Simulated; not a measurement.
# Si3O9ILi, a composed functional: a self-consistent calculation at fixed positions

Program: an electronic-structure code (development build), plane waves with its own PAW datasets. The cell is a stack of two films. It was generated, and needn't be a real material.

## Input

Lengths are in Å, energies in eV and positions fractional. Keys for the starting density, mixing and convergence are left out.

```yaml
crystal:
  lattice:
    - [5.55527, -0.005607, -0.0006]
    - [-0.004524, 4.483709, -0.000418]
    - [-0.000853, -0.000736, 7.892202]
  atoms:
    - { symbol: Si, position: [0.453578, 0.018105, 0.481577] }
    - { symbol: Si, position: [0.798126, 0.516135, 0.440452] }
    - { symbol: Si, position: [0.109436, 0.81589, 0.201326] }
    - { symbol: O, position: [0.314664, 0.610308, 0.122176] }
    - { symbol: O, position: [0.671342, 0.19585, 0.431516] }
    - { symbol: O, position: [0.998363, 0.958987, 0.036796] }
    - { symbol: O, position: [0.884686, 0.654615, 0.281078] }
    - { symbol: O, position: [0.555502, 0.713075, 0.539678] }
    - { symbol: O, position: [0.244984, 0.007155, 0.349339] }
    - { symbol: I, position: [0.698701, 0.086877, 0.67999] }
    - { symbol: O, position: [0.431343, 0.128825, 0.874006] }
    - { symbol: O, position: [0.01548, 0.151811, 0.911247] }
    - { symbol: O, position: [0.738234, 0.707674, 0.704897] }
    - { symbol: Li, position: [0.214545, 0.567368, 0.682459] }
kpoints:
  mp_grid: { grid: [3, 4, 3], shift: [0.0, 0.5, 0.5] }
magnetization:
  spin_polarized: false
scf:
  occupations: { method: fermi_dirac, width: 0.0287 }
  lower_state_search: "off"
hamiltonian:
  pseudopotentials: { kind: paw }
  xc:
    exchange: { pbe: { weight: 1.0, kappa: 1.29, mu: 0.2384 } }
    correlation: { pbe: { weight: 1.0, beta: 0.0598 } }
basis:
  ecutwfc: 420
```

## Result

- Free energy: -14789.9191 eV per cell, -1056.4228 eV per atom (its zero depends on the PAW datasets)
- Energy extrapolated to zero smearing: -14789.9070 eV per cell
- Valence electrons: 86
- k-points at the start of the run: 18
- Spin: not polarised

Electrons near each atom are the smooth valence density's integral over a sphere (radii in Å: Si 1.40, O 0.95, I 1.40, Li 1.40). The spheres may overlap, only waves up to 11 Å⁻¹ are summed, and the values aren't ionic charges.

| Atom | Electrons |
|---|---|
| Si 1 | 8.21 |
| Si 2 | 6.55 |
| Si 3 | 7.79 |
| O 4 | 5.69 |
| O 5 | 6.22 |
| O 6 | 6.04 |
| O 7 | 6.11 |
| O 8 | 6.12 |
| O 9 | 6.01 |
| I 10 | 16.17 |
| O 11 | 5.39 |
| O 12 | 5.72 |
| O 13 | 5.92 |
| Li 14 | 2.33 |

Long-wave Fourier components of the smooth valence density, as its integral over the cell times exp(-iG·r), in electrons:

| h k l | d, Å | Re | Im |
|---|---|---|---|
| 0 0 1 | 7.892 | -10.7 | 7.73 |
| 1 0 0 | 5.555 | -4.09 | 13.4 |
| 1 0 -1 | 4.543 | 30.0 | -6.77 |
| 1 0 1 | 4.542 | -1.82 | -26.3 |
| 0 1 0 | 4.484 | 18.6 | 2.10 |
| 0 0 2 | 3.946 | -3.29 | -2.81 |
| 0 1 -1 | 3.899 | -9.27 | -11.4 |
| 0 1 1 | 3.898 | 10.4 | 7.54 |
| 1 -1 0 | 3.493 | -3.65 | 0.77 |
| 1 1 0 | 3.486 | 1.88 | 6.57 |
| 1 0 -2 | 3.217 | -8.75 | -9.04 |
| 1 0 2 | 3.217 | 4.74 | -1.91 |
| 1 -1 1 | 3.194 | -3.14 | -0.89 |
| 1 -1 -1 | 3.194 | 23.4 | 1.74 |

This state isn't known to be the ground state.
